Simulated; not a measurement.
# Br4Ag4Pb2, a composed functional: a self-consistent calculation at fixed positions

Program: an electronic-structure code (development build), plane waves with its own PAW datasets. The cell is a known structure type with other elements put in, at an estimated volume. It was generated, and needn't be a real material.

## Input

Lengths are in Å, energies in eV and positions fractional. Keys for the starting density, mixing and convergence are left out.

```yaml
crystal:
  lattice:
    - [8.198922, 0.0, 0.0]
    - [0.0, 8.198922, 0.0]
    - [0.0, 0.0, 3.901985]
  atoms:
    - { symbol: Br, position: [0.1733, 0.6733, 0.5] }
    - { symbol: Br, position: [0.3267, 0.1733, 0.5] }
    - { symbol: Br, position: [0.8267, 0.3267, 0.5] }
    - { symbol: Br, position: [0.6733, 0.8267, 0.5] }
    - { symbol: Ag, position: [0.62284, 0.12284, 0.0] }
    - { symbol: Ag, position: [0.87716, 0.62284, 0.0] }
    - { symbol: Ag, position: [0.37716, 0.87716, 0.0] }
    - { symbol: Ag, position: [0.12284, 0.37716, 0.0] }
    - { symbol: Pb, position: [0.0, 0.0, 0.0] }
    - { symbol: Pb, position: [0.5, 0.5, 0.0] }
kpoints:
  mp_grid: { grid: [1, 1, 3], shift: [0, 0, 0] }
magnetization:
  spin_polarized: false
scf:
  occupations: { method: gaussian, width: 0.0473 }
hamiltonian:
  pseudopotentials: { kind: paw }
  xc:
    exchange: hjs_pbesol
    correlation: pbesol
    exx: { coeff: 0.15, omega: 0.282 }
basis:
  ecutwfc: 420
```

## Result

The hybrid ran on the mesh above. Its free energy and density were then corrected to a 3×3×5 mesh, by adding the change that a PBEsol run showed between the two meshes.

- Free energy: -64683.0724 eV per cell, -6468.3072 eV per atom (its zero depends on the PAW datasets)
- Valence electrons: 132
- k-points at the start of the run: 2
- Spin: not polarised

Electrons near each atom are the smooth valence density's integral over a sphere (radii in Å: Br 1.40, Ag 1.40, Pb 1.40). The spheres may overlap, only waves up to 11 Å⁻¹ are summed, and the values aren't ionic charges.

| Atom | Electrons |
|---|---|
| Br 1 | 5.96 |
| Br 2 | 5.96 |
| Br 3 | 5.96 |
| Br 4 | 5.96 |
| Ag 5 | 17.86 |
| Ag 6 | 17.86 |
| Ag 7 | 17.86 |
| Ag 8 | 17.86 |
| Pb 9 | 11.81 |
| Pb 10 | 11.81 |

Long-wave Fourier components of the smooth valence density, as its integral over the cell times exp(-iG·r), in electrons:

| h k l | d, Å | Re | Im |
|---|---|---|---|
| 1 1 0 | 5.798 | -16.5 | 0.00 |
| 1 -1 0 | 5.798 | -16.5 | 0.00 |
| 0 2 0 | 4.099 | 10.9 | 0.00 |
| 2 0 0 | 4.099 | 10.9 | 0.00 |
| 0 0 1 | 3.902 | 60.9 | 0.00 |
| 1 2 0 | 3.667 | 28.6 | 0.00 |
| 1 -2 0 | 3.667 | -28.6 | 0.00 |
| 2 1 0 | 3.667 | -28.6 | 0.00 |
| 2 -1 0 | 3.667 | 28.6 | 0.00 |
| 1 1 1 | 3.237 | -8.61 | 0.00 |
| 1 1 -1 | 3.237 | -8.61 | 0.00 |
| 1 -1 1 | 3.237 | -8.61 | 0.00 |
| 1 -1 -1 | 3.237 | -8.61 | 0.00 |
| 2 2 0 | 2.899 | 17.8 | 0.00 |

This state isn't known to be the ground state.
